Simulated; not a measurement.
# TaF3, PBE: a self-consistent calculation at fixed positions

Program: an electronic-structure code (development build), plane waves with its own PAW datasets. The cell matches entry 2311073 of the Crystallography Open Database, at 0.978 times its volume per atom.

## Input

Lengths are in Å, energies in eV and positions fractional. Keys for the starting density, mixing and convergence are left out.

```yaml
crystal:
  lattice:
    - [3.87169, 0.0, 0.0]
    - [0.0, 3.87169, 0.0]
    - [0.0, 0.0, 3.87169]
  atoms:
    - { symbol: Ta, position: [0.0, 0.0, 0.0] }
    - { symbol: F, position: [0.5, 0.0, 0.0] }
    - { symbol: F, position: [0.0, 0.5, 0.0] }
    - { symbol: F, position: [0.0, 0.0, 0.5] }
kpoints:
  mp_grid: { grid: [5, 5, 5], shift: [0.0, 0.0, 0.0] }
magnetization:
  spin_polarized: false
scf:
  occupations: { method: fermi_dirac }
  lower_state_search: "off"
hamiltonian:
  pseudopotentials: { kind: paw }
  xc: pbe
basis:
  ecutwfc: 420
```

## Result

- Free energy: -12357.6197 eV per cell, -3089.4049 eV per atom (its zero depends on the PAW datasets)
- Energy extrapolated to zero smearing: -12357.5807 eV per cell
- Valence electrons: 34
- k-points at the start of the run: 10
- Spin: not polarised

Electrons near each atom are the smooth valence density's integral over a sphere (radii in Å: Ta 1.40, F 0.96). The spheres may overlap, only waves up to 11 Å⁻¹ are summed, and the values aren't ionic charges.

| Atom | Electrons |
|---|---|
| Ta 1 | 12.38 |
| F 2 | 6.86 |
| F 3 | 6.86 |
| F 4 | 6.86 |

Long-wave Fourier components of the smooth valence density, as its integral over the cell times exp(-iG·r), in electrons:

| h k l | d, Å | Re | Im |
|---|---|---|---|
| 0 0 1 | 3.872 | 14.4 | 0.00 |
| 0 1 0 | 3.872 | 14.4 | 0.00 |
| 1 0 0 | 3.872 | 14.4 | 0.00 |
| 0 1 1 | 2.738 | 0.77 | 0.00 |
| 0 1 -1 | 2.738 | 0.77 | 0.00 |
| 1 0 1 | 2.738 | 0.77 | 0.00 |
| 1 0 -1 | 2.738 | 0.77 | 0.00 |
| 1 1 0 | 2.738 | 0.77 | 0.00 |
| 1 -1 0 | 2.738 | 0.77 | 0.00 |
| 1 1 1 | 2.235 | -8.92 | 0.00 |
| 1 1 -1 | 2.235 | -8.92 | 0.00 |
| 1 -1 1 | 2.235 | -8.92 | 0.00 |
| 1 -1 -1 | 2.235 | -8.92 | 0.00 |
| 0 0 2 | 1.936 | 14.9 | 0.00 |

This state isn't known to be the ground state.
